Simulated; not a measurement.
# Eu2S4Rb2, PBE +U: a self-consistent calculation at fixed positions

Program: an electronic-structure code (development build), plane waves with its own PAW datasets. The cell matches entry 4030795 of the Crystallography Open Database, at 1.023 times its volume per atom.

## Input

Lengths are in Å, energies in eV and positions fractional. Keys for the starting density, mixing and convergence are left out.

```yaml
crystal:
  lattice:
    - [0.0, 2.39995286, 15.37410927]
    - [4.15685287, 0.0, 0.0]
    - [0.0, -2.39996294, 7.68705464]
  atoms:
    - { symbol: Eu, position: [0.0, 0.5, 0.5] }
    - { symbol: Eu, position: [0.5, 0.0, 0.5] }
    - { symbol: S, position: [0.2319, 0.0, 0.2319] }
    - { symbol: S, position: [0.7319, 0.5, 0.2319] }
    - { symbol: S, position: [0.2681, 0.5, 0.7681] }
    - { symbol: S, position: [0.7681, 0.0, 0.7681] }
    - { symbol: Rb, position: [0.0, 0.0, 0.0] }
    - { symbol: Rb, position: [0.5, 0.5, 0.0] }
kpoints:
  mp_grid: { grid: [3, 4, 5], shift: [0.0, 0.0, 0.5] }
magnetization:
  spin_polarized: true
scf:
  occupations: { method: fermi_dirac }
hamiltonian:
  pseudopotentials: { kind: paw }
  xc: pbe
  hubbard:
    projectors: all-electron-ortho-atomic
    sites: [{ species: Eu, l: f, u_eff: 7.18 }]
basis:
  ecutwfc: 420
```

## Result

- Free energy: -27686.6506 eV per cell, -3460.8313 eV per atom (its zero depends on the PAW datasets)
- Energy extrapolated to zero smearing: -27686.6352 eV per cell
- Valence electrons: 76
- k-points at the start of the run: 24
- Spin: collinear
- Total spin moment of the cell: about 12.0 μB

Electrons near each atom are the smooth valence density's integral over a sphere (radii in Å: Eu 1.40, S 1.32, Rb 1.40). The spheres may overlap, only waves up to 11 Å⁻¹ are summed, and the values aren't ionic charges. The spin moments are the program's own, from other spheres that don't overlap.

| Atom | Electrons | Spin moment, μB |
|---|---|---|
| Eu 1 | 14.57 | 6.10 |
| Eu 2 | 14.57 | 6.10 |
| S 3 | 5.36 | -0.08 |
| S 4 | 5.36 | -0.08 |
| S 5 | 5.36 | -0.08 |
| S 6 | 5.36 | -0.08 |
| Rb 7 | 7.47 | -0.01 |
| Rb 8 | 7.47 | -0.01 |

Long-wave Fourier components of the smooth valence density, as its integral over the cell times exp(-iG·r), in electrons:

| h k l | d, Å | Re | Im |
|---|---|---|---|
| 2 0 1 | 7.687 | -22.1 | 0.00 |
| 4 0 2 | 3.844 | 21.9 | 0.00 |
| 1 1 0 | 3.557 | -9.96 | 0.00 |
| 1 -1 0 | 3.557 | -9.96 | 0.00 |
| 0 0 1 | 3.557 | -9.96 | 0.00 |
| 1 1 1 | 3.436 | 18.1 | 0.00 |
| 1 -1 1 | 3.436 | 18.1 | 0.00 |
| 2 0 0 | 3.436 | 18.1 | 0.00 |
| 2 0 2 | 3.054 | 37.9 | 0.00 |
| 3 1 1 | 3.054 | 37.9 | 0.00 |
| 3 -1 1 | 3.054 | 37.9 | 0.00 |
| 3 1 2 | 2.838 | -5.14 | 0.00 |
| 3 -1 2 | 2.838 | -5.14 | 0.00 |
| 4 0 1 | 2.838 | -5.15 | 0.00 |

This state isn't known to be the ground state.
